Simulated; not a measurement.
# Pb2Ba2F2, PBEsol with spin-orbit coupling: a self-consistent calculation at fixed positions

Program: an electronic-structure code (development build), plane waves with its own PAW datasets. The cell is a known structure type with other elements put in, then strained and with its atoms displaced. It was generated, and needn't be a real material.

## Input

Lengths are in Å, energies in eV and positions fractional. Keys for the starting density, mixing and convergence are left out.

```yaml
crystal:
  lattice:
    - [4.314532, 0.009483, 0.026417]
    - [0.009483, 4.368204, 0.00625]
    - [0.046569, 0.011018, 7.377476]
  atoms:
    - { symbol: Pb, position: [0.011323, 0.505686, 0.205846] }
    - { symbol: Pb, position: [0.483361, 0.003608, 0.800505] }
    - { symbol: Ba, position: [0.99286, 0.451273, 0.637633] }
    - { symbol: Ba, position: [0.505591, 0.995398, 0.355447] }
    - { symbol: F, position: [0.498241, 0.537732, 0.001453] }
    - { symbol: F, position: [0.999357, 0.001894, 0.98593] }
kpoints:
  mp_grid: { grid: [4, 4, 3], shift: [0.5, 0.5, 0.0] }
magnetization:
  noncollinear: true
  spin_orbit: true
scf:
  occupations: { method: fermi_dirac }
hamiltonian:
  pseudopotentials: { kind: paw_fr }
  xc: pbesol
basis:
  ecutwfc: 420
```

## Result

- Free energy: -36920.4898 eV per cell, -6153.4150 eV per atom (its zero depends on the PAW datasets)
- Energy extrapolated to zero smearing: -36920.4295 eV per cell
- Valence electrons: 62
- k-points at the start of the run: 24
- Spin: spinor wavefunctions, with every site's spin moment under 0.01 μB

Electrons near each atom are the smooth valence density's integral over a sphere (radii in Å: Pb 1.40, Ba 1.40, F 0.96). The spheres may overlap, only waves up to 11 Å⁻¹ are summed, and the values aren't ionic charges.

| Atom | Electrons |
|---|---|
| Pb 1 | 12.12 |
| Pb 2 | 12.10 |
| Ba 3 | 7.50 |
| Ba 4 | 7.50 |
| F 5 | 6.61 |
| F 6 | 6.61 |

Long-wave Fourier components of the smooth valence density, as its integral over the cell times exp(-iG·r), in electrons:

| h k l | d, Å | Re | Im |
|---|---|---|---|
| 0 0 1 | 7.377 | 10.4 | 0.14 |
| 0 1 0 | 4.368 | 0.43 | -0.03 |
| 1 0 0 | 4.314 | 0.03 | -1.35 |
| 0 1 1 | 3.763 | 2.27 | 13.0 |
| 0 1 -1 | 3.754 | -1.25 | -8.62 |
| 1 0 1 | 3.744 | -0.27 | -10.2 |
| 1 0 -1 | 3.704 | -0.75 | 8.70 |
| 0 0 2 | 3.688 | -5.11 | 1.46 |
| 1 1 0 | 3.076 | -11.0 | -2.26 |
| 1 -1 0 | 3.063 | -11.1 | 1.85 |
| 1 1 1 | 2.850 | 12.2 | 0.18 |
| 1 -1 1 | 2.836 | 10.8 | 1.24 |
| 1 1 -1 | 2.828 | 8.02 | -1.24 |
| 0 1 2 | 2.822 | -0.59 | 15.8 |

This state isn't known to be the ground state.
